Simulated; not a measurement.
# WBa2MnF6, PBE +U: a self-consistent calculation at fixed positions

Program: an electronic-structure code (development build), plane waves with its own PAW datasets. The cell is a known structure type with other elements put in, then strained and with its atoms displaced. It was generated, and needn't be a real material.

## Input

Lengths are in Å, energies in eV and positions fractional. Keys for the starting density, mixing and convergence are left out.

```yaml
crystal:
  lattice:
    - [0.015999, 3.980127, 4.105003]
    - [4.169642, -0.035644, 4.156645]
    - [4.165628, 4.027756, -0.03163]
  atoms:
    - { symbol: W, position: [0.982009, 0.012304, 0.010328], spin: 1.0 }
    - { symbol: Ba, position: [0.243116, 0.26893, 0.252611] }
    - { symbol: Ba, position: [0.747507, 0.756959, 0.734386] }
    - { symbol: Mn, position: [0.485249, 0.480975, 0.510573], spin: 4.5 }
    - { symbol: F, position: [0.770042, 0.210347, 0.250346] }
    - { symbol: F, position: [0.253482, 0.775051, 0.225534] }
    - { symbol: F, position: [0.223734, 0.775514, 0.765711] }
    - { symbol: F, position: [0.772026, 0.238914, 0.77647] }
    - { symbol: F, position: [0.223171, 0.215992, 0.792973] }
    - { symbol: F, position: [0.775457, 0.778159, 0.225815] }
kpoints:
  mp_grid: { grid: [4, 4, 4], shift: [0.5, 0.5, 0.0] }
magnetization:
  spin_polarized: true
scf:
  occupations: { method: gaussian, width: 0.1915 }
  lower_state_search: "off"
hamiltonian:
  pseudopotentials: { kind: paw }
  xc: pbe
  hubbard:
    projectors: all-electron-ortho-atomic
    sites: [{ l: d, u_eff: 2.67, site: 3 }]
basis:
  ecutwfc: 420
```

## Result

- Free energy: -31029.4112 eV per cell, -3102.9411 eV per atom (its zero depends on the PAW datasets)
- Energy extrapolated to zero smearing: -31029.3671 eV per cell
- Valence electrons: 91
- k-points at the start of the run: 32
- Spin: collinear
- Total spin moment of the cell: about 7.5 μB

Electrons near each atom are the smooth valence density's integral over a sphere (radii in Å: W 1.40, Ba 1.40, Mn 1.40, F 0.96). The spheres may overlap, only waves up to 11 Å⁻¹ are summed, and the values aren't ionic charges. The spin moments are the program's own, from other spheres that don't overlap.

| Atom | Electrons | Spin moment, μB |
|---|---|---|
| W 1 | 14.46 | 0.84 |
| Ba 2 | 7.46 | 0.05 |
| Ba 3 | 7.47 | 0.05 |
| Mn 4 | 14.32 | 3.44 |
| F 5 | 6.87 | 0.10 |
| F 6 | 6.81 | 0.08 |
| F 7 | 6.77 | 0.07 |
| F 8 | 6.89 | 0.11 |
| F 9 | 6.86 | 0.09 |
| F 10 | 6.85 | 0.10 |

Eigenvalues of the Hubbard occupation matrices (spin up; spin down):

- Mn 4 3d: 0.97 0.98 0.99 0.99 0.99; 0.02 0.03 0.03 0.04 0.81

Long-wave Fourier components of the smooth valence density, as its integral over the cell times exp(-iG·r), in electrons:

| h k l | d, Å | Re | Im |
|---|---|---|---|
| 0 1 0 | 4.779 | 3.79 | -2.19 |
| 0 0 1 | 4.773 | 2.30 | -0.06 |
| 1 1 1 | 4.723 | 3.43 | -2.40 |
| 1 0 0 | 4.699 | 2.52 | -0.03 |
| 0 1 1 | 4.160 | 23.6 | -1.31 |
| 1 1 0 | 4.146 | 23.7 | 2.52 |
| 1 0 1 | 4.021 | 23.6 | 0.00 |
| 1 2 1 | 2.944 | 14.0 | -0.93 |
| 1 0 -1 | 2.929 | 14.1 | 0.68 |
| 0 1 -1 | 2.916 | 14.3 | 1.70 |
| 1 1 2 | 2.895 | 13.5 | 1.11 |
| 1 -1 0 | 2.887 | 13.7 | 2.22 |
| 2 1 1 | 2.857 | 13.3 | 5.97 |
| 1 2 0 | 2.511 | -3.56 | -3.52 |

This state isn't known to be the ground state.
